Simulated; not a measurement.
# NiSi3P4Ga4Pr, BLYP: a self-consistent calculation at fixed positions

Program: an electronic-structure code (development build), plane waves with its own PAW datasets. The cell is a stack of two films. It was generated, and needn't be a real material.

## Input

Lengths are in Å, energies in eV and positions fractional. Keys for the starting density, mixing and convergence are left out.

```yaml
crystal:
  lattice:
    - [4.825652, -0.024488, -0.017397]
    - [2.442421, -5.86471, -0.038903]
    - [-0.033144, 0.047613, 9.20975]
  atoms:
    - { symbol: Ni, position: [0.794216, 0.124498, 0.278194] }
    - { symbol: Si, position: [0.495269, 0.905107, 0.04034] }
    - { symbol: P, position: [0.418201, 0.38901, 0.381618] }
    - { symbol: P, position: [0.711139, 0.848566, 0.243859] }
    - { symbol: P, position: [0.994942, 0.172685, 0.112415] }
    - { symbol: P, position: [0.109309, 0.01196, 0.493868] }
    - { symbol: Si, position: [0.153162, 0.47493, 0.180694] }
    - { symbol: Si, position: [0.529555, 0.717315, 0.428202] }
    - { symbol: Ga, position: [0.075786, 0.535435, 0.951283] }
    - { symbol: Ga, position: [0.436732, 0.800979, 0.632165] }
    - { symbol: Pr, position: [0.712133, 0.186589, 0.787809] }
    - { symbol: Ga, position: [0.455617, 0.76852, 0.876215] }
    - { symbol: Ga, position: [0.007268, 0.586814, 0.678629] }
kpoints:
  mp_grid: { grid: [4, 3, 2], shift: [0.0, 0.5, 0.0] }
magnetization:
  spin_polarized: false
scf:
  occupations: { method: fermi_dirac }
  lower_state_search: "off"
hamiltonian:
  pseudopotentials: { kind: paw }
  xc: blyp
basis:
  ecutwfc: 420
```

## Result

- Free energy: -32922.4529 eV per cell, -2532.4964 eV per atom (its zero depends on the PAW datasets)
- Energy extrapolated to zero smearing: -32922.1238 eV per cell
- Valence electrons: 115
- k-points at the start of the run: 14
- Spin: not polarised

Electrons near each atom are the smooth valence density's integral over a sphere (radii in Å: Ni 1.38, Si 1.40, P 1.39, Ga 1.40, Pr 1.40). The spheres may overlap, only waves up to 11 Å⁻¹ are summed, and the values aren't ionic charges.

| Atom | Electrons |
|---|---|
| Ni 1 | 18.66 |
| Si 2 | 4.46 |
| P 3 | 4.72 |
| P 4 | 5.31 |
| P 5 | 5.12 |
| P 6 | 4.79 |
| Si 7 | 3.61 |
| Si 8 | 4.06 |
| Ga 9 | 12.19 |
| Ga 10 | 13.00 |
| Pr 11 | 10.33 |
| Ga 12 | 12.80 |
| Ga 13 | 11.92 |

Long-wave Fourier components of the smooth valence density, as its integral over the cell times exp(-iG·r), in electrons:

| h k l | d, Å | Re | Im |
|---|---|---|---|
| 0 0 1 | 9.209 | 4.10 | 10.7 |
| 0 1 0 | 5.852 | 3.35 | 11.1 |
| 0 1 -1 | 4.962 | 16.6 | 14.9 |
| 0 1 1 | 4.916 | -31.8 | -16.3 |
| 0 0 2 | 4.605 | -18.3 | 6.24 |
| 1 1 0 | 4.477 | 4.57 | 1.36 |
| 1 0 0 | 4.445 | 1.26 | 8.73 |
| 1 1 -1 | 4.043 | -20.0 | 15.6 |
| 1 1 1 | 4.010 | 3.81 | -10.3 |
| 1 0 -1 | 4.008 | -10.0 | 4.72 |
| 1 0 1 | 3.999 | 18.9 | -9.53 |
| 0 1 -2 | 3.637 | -19.5 | 11.4 |
| 0 1 2 | 3.601 | -4.52 | 13.9 |
| 1 1 -2 | 3.227 | -7.91 | -22.3 |

This state isn't known to be the ground state.
